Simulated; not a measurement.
# As2Zn2TeO8, a composed functional: a self-consistent calculation at fixed positions

Program: an electronic-structure code (development build), plane waves with its own PAW datasets. The cell is a known structure type with other elements put in, at an estimated volume. It was generated, and needn't be a real material.

## Input

Lengths are in Å, energies in eV and positions fractional. Keys for the starting density, mixing and convergence are left out.

```yaml
crystal:
  lattice:
    - [5.388485, 0.0, 0.0]
    - [0.402888, 7.07336, 0.0]
    - [-2.110779, -1.817333, 4.87297]
  atoms:
    - { symbol: As, position: [0.8647, 0.2761, 0.138] }
    - { symbol: As, position: [0.1353, 0.7239, 0.862] }
    - { symbol: Zn, position: [0.2303, 0.1857, 0.7357] }
    - { symbol: Zn, position: [0.7697, 0.8143, 0.2643] }
    - { symbol: Te, position: [0.5, 0.5, 0.5] }
    - { symbol: O, position: [0.6336, 0.1554, 0.7986] }
    - { symbol: O, position: [0.3664, 0.8446, 0.2014] }
    - { symbol: O, position: [0.1838, 0.3332, 0.129] }
    - { symbol: O, position: [0.8162, 0.6668, 0.871] }
    - { symbol: O, position: [0.733, 0.5045, 0.2921] }
    - { symbol: O, position: [0.267, 0.4955, 0.7079] }
    - { symbol: O, position: [0.9082, 0.1212, 0.3429] }
    - { symbol: O, position: [0.0918, 0.8788, 0.6571] }
kpoints:
  mp_grid: { grid: [4, 3, 4], shift: [0.0, 0.5, 0.0] }
magnetization:
  spin_polarized: false
scf:
  occupations: { method: cold, width: 0.2875 }
  lower_state_search: "off"
hamiltonian:
  pseudopotentials: { kind: paw }
  xc: { exchange: { rpw86: 0.13, rpbe: 0.87 }, correlation: lyp }
basis:
  ecutwfc: 420
```

## Result

- Free energy: -27933.7963 eV per cell, -2148.7536 eV per atom (its zero depends on the PAW datasets)
- Energy extrapolated to zero smearing: -27933.8078 eV per cell
- Valence electrons: 118
- k-points at the start of the run: 26
- Spin: not polarised

Electrons near each atom are the smooth valence density's integral over a sphere (radii in Å: As 1.40, Zn 1.40, Te 1.40, O 0.95). The spheres may overlap, only waves up to 11 Å⁻¹ are summed, and the values aren't ionic charges.

| Atom | Electrons |
|---|---|
| As 1 | 15.50 |
| As 2 | 15.50 |
| Zn 3 | 11.07 |
| Zn 4 | 11.07 |
| Te 5 | 14.39 |
| O 6 | 5.65 |
| O 7 | 5.65 |
| O 8 | 5.73 |
| O 9 | 5.73 |
| O 10 | 5.78 |
| O 11 | 5.78 |
| O 12 | 5.68 |
| O 13 | 5.68 |

Long-wave Fourier components of the smooth valence density, as its integral over the cell times exp(-iG·r), in electrons:

| h k l | d, Å | Re | Im |
|---|---|---|---|
| 0 1 0 | 6.628 | -12.0 | 0.00 |
| 1 0 0 | 4.975 | 11.1 | 0.00 |
| 0 0 1 | 4.873 | 3.30 | 0.00 |
| 0 1 -1 | 4.809 | 9.79 | 0.00 |
| 1 0 -1 | 4.422 | -15.1 | 0.00 |
| 1 1 -1 | 4.176 | 11.5 | 0.00 |
| 1 -1 0 | 4.149 | 9.83 | 0.00 |
| 1 1 0 | 3.828 | 12.4 | 0.00 |
| 0 1 1 | 3.400 | 1.26 | 0.00 |
| 0 2 -1 | 3.335 | -52.0 | 0.00 |
| 1 -1 -1 | 3.325 | -42.1 | 0.00 |
| 0 2 0 | 3.314 | -20.2 | 0.00 |
| 1 2 -1 | 3.028 | 15.4 | 0.00 |
| 1 -1 1 | 3.016 | -4.29 | 0.00 |

This state isn't known to be the ground state.
